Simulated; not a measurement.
# Ni2Sc2, r2SCAN: a self-consistent calculation at fixed positions

Program: an electronic-structure code (development build), plane waves with its own PAW datasets. The cell is a known structure type with other elements put in, at an estimated volume. It was generated, and needn't be a real material.

## Input

Lengths are in Å, energies in eV and positions fractional. Keys for the starting density, mixing and convergence are left out.

```yaml
crystal:
  lattice:
    - [3.87235312, 0.0, 0.0]
    - [0.0, 3.87235312, 0.0]
    - [0.0, 0.0, 3.94349885]
  atoms:
    - { symbol: Ni, position: [0.0, 0.0, 0.0], spin: 2.0 }
    - { symbol: Ni, position: [0.5, 0.5, 0.0], spin: 2.0 }
    - { symbol: Sc, position: [0.0, 0.5, 0.5] }
    - { symbol: Sc, position: [0.5, 0.0, 0.5] }
kpoints:
  mp_grid: { grid: [5, 5, 5], shift: [0.5, 0.5, 0.0] }
magnetization:
  spin_polarized: true
scf:
  occupations: { method: fermi_dirac }
hamiltonian:
  pseudopotentials: { kind: paw }
  xc: r2scan
basis:
  ecutwfc: 500
```

## Result

- Free energy: -15972.4487 eV per cell, -3993.1122 eV per atom (its zero depends on the PAW datasets)
- Energy extrapolated to zero smearing: -15972.3782 eV per cell
- Valence electrons: 58
- k-points at the start of the run: 18
- Spin: collinear, with every site's spin moment under 0.01 μB

Electrons near each atom are the smooth valence density's integral over a sphere (radii in Å: Ni 1.38, Sc 1.40). The spheres may overlap, only waves up to 11 Å⁻¹ are summed, and the values aren't ionic charges.

| Atom | Electrons |
|---|---|
| Ni 1 | 17.73 |
| Ni 2 | 17.73 |
| Sc 3 | 9.79 |
| Sc 4 | 9.79 |

Long-wave Fourier components of the smooth valence density, as the integral over the cell of the density times exp(-iG·r), in electrons:

| h k l | d, Å | Re | Im |
|---|---|---|---|
| 0 0 1 | 3.943 | 15.0 | 0.00 |
| 1 1 0 | 2.738 | 14.4 | 0.00 |
| 1 -1 0 | 2.738 | 14.4 | 0.00 |
| 1 1 1 | 2.249 | 32.2 | 0.00 |
| 1 1 -1 | 2.249 | 32.2 | 0.00 |
| 1 -1 1 | 2.249 | 32.2 | 0.00 |
| 1 -1 -1 | 2.249 | 32.2 | 0.00 |
| 0 0 2 | 1.972 | 28.5 | 0.00 |
| 0 2 0 | 1.936 | 28.2 | 0.00 |
| 2 0 0 | 1.936 | 28.2 | 0.00 |
| 0 2 1 | 1.738 | 11.7 | 0.00 |
| 0 2 -1 | 1.738 | 11.7 | 0.00 |
| 2 0 1 | 1.738 | 11.7 | 0.00 |
| 2 0 -1 | 1.738 | 11.7 | 0.00 |

This state isn't known to be the ground state.
